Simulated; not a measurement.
# C2S4H, PBE: a self-consistent calculation at fixed positions

Program: an electronic-structure code (development build), plane waves with its own PAW datasets. The cell is a crystal's, with a point defect. It was generated, and needn't be a real material.

## Input

Lengths are in Å, energies in eV and positions fractional. Keys for the starting density, mixing and convergence are left out.

```yaml
crystal:
  lattice:
    - [3.019903, 2.776965, -0.0202]
    - [2.957213, -2.706226, 0.071133]
    - [-0.070511, 0.142675, -8.523811]
  atoms:
    - { symbol: C, position: [0.011615, 0.978941, 0.9944] }
    - { symbol: C, position: [0.499331, 0.493157, 0.509052] }
    - { symbol: S, position: [0.204871, 0.785432, 0.882709] }
    - { symbol: S, position: [0.297901, 0.731066, 0.379459] }
    - { symbol: S, position: [0.779185, 0.221155, 0.132381] }
    - { symbol: S, position: [0.694683, 0.263413, 0.622188] }
    - { symbol: H, position: [0.068511, 0.723683, 0.62613] }
kpoints:
  mp_grid: { grid: [5, 5, 2], shift: [0.0, 0.5, 0.0] }
magnetization:
  spin_polarized: false
scf:
  occupations: { method: fermi_dirac }
  lower_state_search: "off"
hamiltonian:
  pseudopotentials: { kind: paw }
  xc: pbe
basis:
  ecutwfc: 420
```

## Result

- Free energy: -4119.9256 eV per cell, -588.5608 eV per atom (its zero depends on the PAW datasets)
- Energy extrapolated to zero smearing: -4119.8698 eV per cell
- Valence electrons: 33
- k-points at the start of the run: 26
- Spin: not polarised

Electrons near each atom are the smooth valence density's integral over a sphere (radii in Å: C 1.06, S 1.32, H 0.66). The spheres may overlap, only waves up to 11 Å⁻¹ are summed, and the values aren't ionic charges.

| Atom | Electrons |
|---|---|
| C 1 | 4.39 |
| C 2 | 4.16 |
| S 3 | 6.05 |
| S 4 | 5.45 |
| S 5 | 5.39 |
| S 6 | 5.71 |
| H 7 | 0.49 |

Long-wave Fourier components of the smooth valence density, as its integral over the cell times exp(-iG·r), in electrons:

| h k l | d, Å | Re | Im |
|---|---|---|---|
| 0 0 1 | 8.519 | -0.78 | 0.60 |
| 0 0 2 | 4.260 | 6.38 | -1.02 |
| 1 0 0 | 4.087 | 0.09 | -0.47 |
| 0 1 0 | 3.992 | 0.61 | 0.92 |
| 1 0 1 | 3.704 | 8.14 | 0.42 |
| 1 0 -1 | 3.666 | 7.11 | -0.51 |
| 0 1 -1 | 3.666 | 7.50 | 0.17 |
| 0 1 1 | 3.566 | 6.18 | 0.08 |
| 1 1 0 | 2.988 | 14.5 | 1.19 |
| 1 0 2 | 2.969 | 9.27 | -0.45 |
| 0 1 -2 | 2.967 | 9.31 | 0.12 |
| 1 0 -2 | 2.930 | -9.16 | -0.95 |
| 0 1 2 | 2.862 | -8.64 | 1.24 |
| 0 0 3 | 2.840 | 0.29 | 1.43 |

This state isn't known to be the ground state.
